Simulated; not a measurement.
# As2Cu6S7, PBE: a self-consistent calculation at fixed positions

Program: an electronic-structure code (development build), plane waves with its own PAW datasets. The cell is a crystal's, with a point defect. It was generated, and needn't be a real material.

## Input

Lengths are in Å, energies in eV and positions fractional. Keys for the starting density, mixing and convergence are left out.

```yaml
crystal:
  lattice:
    - [6.703693, -0.117309, 0.006566]
    - [-0.134923, 7.656941, 0.004213]
    - [0.006282, 0.003504, 6.412151]
  atoms:
    - { symbol: As, position: [0.845626, 0.998027, 0.023481] }
    - { symbol: As, position: [0.18816, 0.485837, 0.509895] }
    - { symbol: Cu, position: [0.184798, 0.013499, 0.490457] }
    - { symbol: Cu, position: [0.821349, 0.493734, 0.00171] }
    - { symbol: Cu, position: [0.347633, 0.241274, 0.027116] }
    - { symbol: Cu, position: [0.668236, 0.261313, 0.45637] }
    - { symbol: Cu, position: [0.678287, 0.753984, 0.497927] }
    - { symbol: Cu, position: [0.345147, 0.743022, 0.984764] }
    - { symbol: S, position: [0.843962, 0.979545, 0.323615] }
    - { symbol: S, position: [0.176546, 0.524438, 0.883069] }
    - { symbol: S, position: [0.161421, 0.012987, 0.868843] }
    - { symbol: S, position: [0.349125, 0.235181, 0.345591] }
    - { symbol: S, position: [0.661243, 0.246017, 0.869707] }
    - { symbol: S, position: [0.677606, 0.746896, 0.879773] }
    - { symbol: S, position: [0.332533, 0.758788, 0.367108] }
kpoints:
  mp_grid: { grid: [3, 3, 3], shift: [0.5, 0.0, 0.5] }
magnetization:
  spin_polarized: false
scf:
  occupations: { method: fermi_dirac }
  lower_state_search: "off"
hamiltonian:
  pseudopotentials: { kind: paw }
  xc: pbe
basis:
  ecutwfc: 420
```

## Result

- Free energy: -55776.6697 eV per cell, -3718.4446 eV per atom (its zero depends on the PAW datasets)
- Energy extrapolated to zero smearing: -55776.6157 eV per cell
- Valence electrons: 186
- k-points at the start of the run: 14
- Spin: not polarised

Electrons near each atom are the smooth valence density's integral over a sphere (radii in Å: As 1.40, Cu 1.40, S 1.32). The spheres may overlap, only waves up to 11 Å⁻¹ are summed, and the values aren't ionic charges.

| Atom | Electrons |
|---|---|
| As 1 | 14.48 |
| As 2 | 13.77 |
| Cu 3 | 18.55 |
| Cu 4 | 18.35 |
| Cu 5 | 18.81 |
| Cu 6 | 18.21 |
| Cu 7 | 18.28 |
| Cu 8 | 18.69 |
| S 9 | 5.73 |
| S 10 | 5.41 |
| S 11 | 5.32 |
| S 12 | 5.61 |
| S 13 | 5.26 |
| S 14 | 5.33 |
| S 15 | 5.28 |

Long-wave Fourier components of the smooth valence density, as its integral over the cell times exp(-iG·r), in electrons:

| h k l | d, Å | Re | Im |
|---|---|---|---|
| 0 1 0 | 7.653 | 5.42 | -2.17 |
| 1 0 0 | 6.701 | -11.9 | -3.88 |
| 0 0 1 | 6.412 | 6.04 | -6.86 |
| 1 -1 0 | 5.131 | 6.86 | -7.56 |
| 1 1 0 | 4.956 | 2.07 | -5.30 |
| 0 1 1 | 4.918 | -19.5 | -6.22 |
| 0 1 -1 | 4.912 | -2.05 | 8.73 |
| 1 0 1 | 4.637 | 3.00 | 1.63 |
| 1 0 -1 | 4.628 | -1.12 | -5.25 |
| 1 -1 1 | 4.008 | -10.2 | -5.23 |
| 1 -1 -1 | 4.005 | -4.16 | 1.75 |
| 1 1 1 | 3.925 | 6.53 | -3.26 |
| 1 1 -1 | 3.917 | -6.48 | 1.35 |
| 0 2 0 | 3.827 | -13.3 | -0.59 |

This state isn't known to be the ground state.
